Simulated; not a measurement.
# SCH4, PBE: a self-consistent calculation at fixed positions

Program: an electronic-structure code (development build), plane waves with its own PAW datasets. The system is an isolated atom, molecule or cluster in a periodic box.

## Input

Lengths are in Å, energies in eV and positions fractional. Keys for the starting density, mixing and convergence are left out.

```yaml
crystal:
  lattice:
    - [10.572986, 0.0, 0.0]
    - [0.0, 11.426161, 0.0]
    - [0.0, 0.0, 10.51372]
  atoms:
    - { symbol: S, position: [0.490044881, 0.585032723, 0.551171574] }
    - { symbol: C, position: [0.486581285, 0.423616642, 0.51063654] }
    - { symbol: H, position: [0.56123703, 0.610537414, 0.448755625] }
    - { symbol: H, position: [0.479105907, 0.408605099, 0.423262404] }
    - { symbol: H, position: [0.420889831, 0.389462586, 0.576737596] }
    - { symbol: H, position: [0.579110169, 0.395020632, 0.541118332] }
kpoints:
  mp_grid: { grid: [1, 1, 1], shift: [0.0, 0.0, 0.0] }
magnetization:
  spin_polarized: false
scf:
  occupations: { method: fixed }
  lower_state_search: "off"
hamiltonian:
  pseudopotentials: { kind: paw }
  xc: pbe
basis:
  ecutwfc: 420
```

## Result

- Free energy: -1216.5056 eV per cell, -202.7509 eV per atom (its zero depends on the PAW datasets)
- Valence electrons: 14
- k-points at the start of the run: 1
- Spin: not polarised

Electrons near each atom are the smooth valence density's integral over a sphere (radii in Å: S 1.32, C 1.06, H 0.66). The spheres may overlap, only waves up to 11 Å⁻¹ are summed, and the values aren't ionic charges.

| Atom | Electrons |
|---|---|
| S 1 | 5.56 |
| C 2 | 4.64 |
| H 3 | 0.76 |
| H 4 | 1.09 |
| H 5 | 0.91 |
| H 6 | 0.89 |

Long-wave Fourier components of the smooth valence density, as its integral over the cell times exp(-iG·r), in electrons:

| h k l | d, Å | Re | Im |
|---|---|---|---|
| 0 1 0 | 11.426 | -11.4 | 0.12 |
| 1 0 0 | 10.573 | -12.9 | -0.48 |
| 0 0 1 | 10.514 | -12.7 | 2.04 |
| 1 1 0 | 7.760 | 10.3 | 0.31 |
| 1 -1 0 | 7.760 | 10.7 | 0.49 |
| 0 1 1 | 7.737 | 9.88 | -1.62 |
| 0 1 -1 | 7.737 | 10.7 | 1.67 |
| 1 0 1 | 7.455 | 11.9 | -1.43 |
| 1 0 -1 | 7.455 | 11.5 | 2.27 |
| 1 1 1 | 6.244 | -9.07 | 1.15 |
| 1 1 -1 | 6.244 | -9.65 | -1.94 |
| 1 -1 1 | 6.244 | -10.3 | 1.12 |
| 1 -1 -1 | 6.244 | -9.17 | -1.75 |
| 0 2 0 | 5.713 | 5.16 | 0.14 |

This state isn't known to be the ground state.
